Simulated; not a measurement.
# Sb2Ho10Ni4, PBE: a self-consistent calculation at fixed positions

Program: an electronic-structure code (development build), plane waves with its own PAW datasets. The cell is strained, with displaced atoms. It was generated, and needn't be a real material.

## Input

Lengths are in Å, energies in eV and positions fractional. Keys for the starting density, mixing and convergence are left out.

```yaml
crystal:
  lattice:
    - [0.000758, 7.478259, -0.219294]
    - [7.533282, 0.000758, -0.149462]
    - [3.898022, 3.931718, -7.007864]
  atoms:
    - { symbol: Sb, position: [0.253364, 0.251385, 0.498426] }
    - { symbol: Sb, position: [0.753648, 0.75277, 0.496203] }
    - { symbol: Ho, position: [0.802699, 0.303434, 0.716536] }
    - { symbol: Ho, position: [0.299844, 0.479408, 0.720132] }
    - { symbol: Ho, position: [0.487622, 0.980148, 0.716452] }
    - { symbol: Ho, position: [0.980239, 0.800117, 0.721341] }
    - { symbol: Ho, position: [0.70354, 0.524514, 0.282083] }
    - { symbol: Ho, position: [0.203099, 0.707605, 0.274973] }
    - { symbol: Ho, position: [0.00485, 0.209621, 0.281256] }
    - { symbol: Ho, position: [0.50738, 0.008333, 0.286214] }
    - { symbol: Ni, position: [0.868148, 0.367642, 0.995962] }
    - { symbol: Ni, position: [0.370618, 0.136882, 0.006397] }
    - { symbol: Ni, position: [0.129699, 0.638289, 0.000258] }
    - { symbol: Ni, position: [0.633852, 0.862112, 0.996922] }
    - { symbol: Ho, position: [0.993347, 0.990776, 0.006348] }
    - { symbol: Ho, position: [0.505582, 0.512544, 0.992903] }
kpoints:
  mp_grid: { grid: [3, 3, 3], shift: [0.0, 0.5, 0.5] }
magnetization:
  spin_polarized: false
scf:
  occupations: { method: fermi_dirac }
  lower_state_search: "off"
hamiltonian:
  pseudopotentials: { kind: paw }
  xc: pbe
basis:
  ecutwfc: 420
```

## Result

- Free energy: -149505.8724 eV per cell, -9344.1170 eV per atom (its zero depends on the PAW datasets)
- Energy extrapolated to zero smearing: -149502.5083 eV per cell
- Valence electrons: 312
- k-points at the start of the run: 14
- Spin: not polarised

Electrons near each atom are the smooth valence density's integral over a sphere (radii in Å: Sb 1.40, Ho 1.40, Ni 1.38). The spheres may overlap, only waves up to 11 Å⁻¹ are summed, and the values aren't ionic charges.

| Atom | Electrons |
|---|---|
| Sb 1 | 13.28 |
| Sb 2 | 13.31 |
| Ho 3 | 18.98 |
| Ho 4 | 18.98 |
| Ho 5 | 18.99 |
| Ho 6 | 18.99 |
| Ho 7 | 19.01 |
| Ho 8 | 19.00 |
| Ho 9 | 18.97 |
| Ho 10 | 18.98 |
| Ni 11 | 17.52 |
| Ni 12 | 17.52 |
| Ni 13 | 17.56 |
| Ni 14 | 17.57 |
| Ho 15 | 19.03 |
| Ho 16 | 19.02 |

Long-wave Fourier components of the smooth valence density, as its integral over the cell times exp(-iG·r), in electrons:

| h k l | d, Å | Re | Im |
|---|---|---|---|
| 0 0 1 | 6.811 | 49.7 | -0.32 |
| 1 0 1 | 6.714 | -0.11 | -0.42 |
| 0 1 1 | 6.701 | 0.29 | 1.59 |
| 0 1 0 | 6.483 | -0.59 | 4.93 |
| 1 0 0 | 6.396 | 0.45 | 2.99 |
| 1 -1 0 | 5.306 | -11.8 | 0.50 |
| 1 1 1 | 5.299 | -12.1 | 1.02 |
| 1 1 2 | 4.328 | -8.40 | 1.67 |
| 1 -1 1 | 4.213 | -10.2 | 1.27 |
| 1 -1 -1 | 4.159 | -7.70 | -2.17 |
| 1 1 0 | 4.050 | -11.4 | -2.21 |
| 1 0 2 | 3.983 | -3.79 | -0.88 |
| 0 1 2 | 3.957 | -0.55 | -2.40 |
| 0 1 -1 | 3.823 | -2.32 | 5.26 |

This state isn't known to be the ground state.
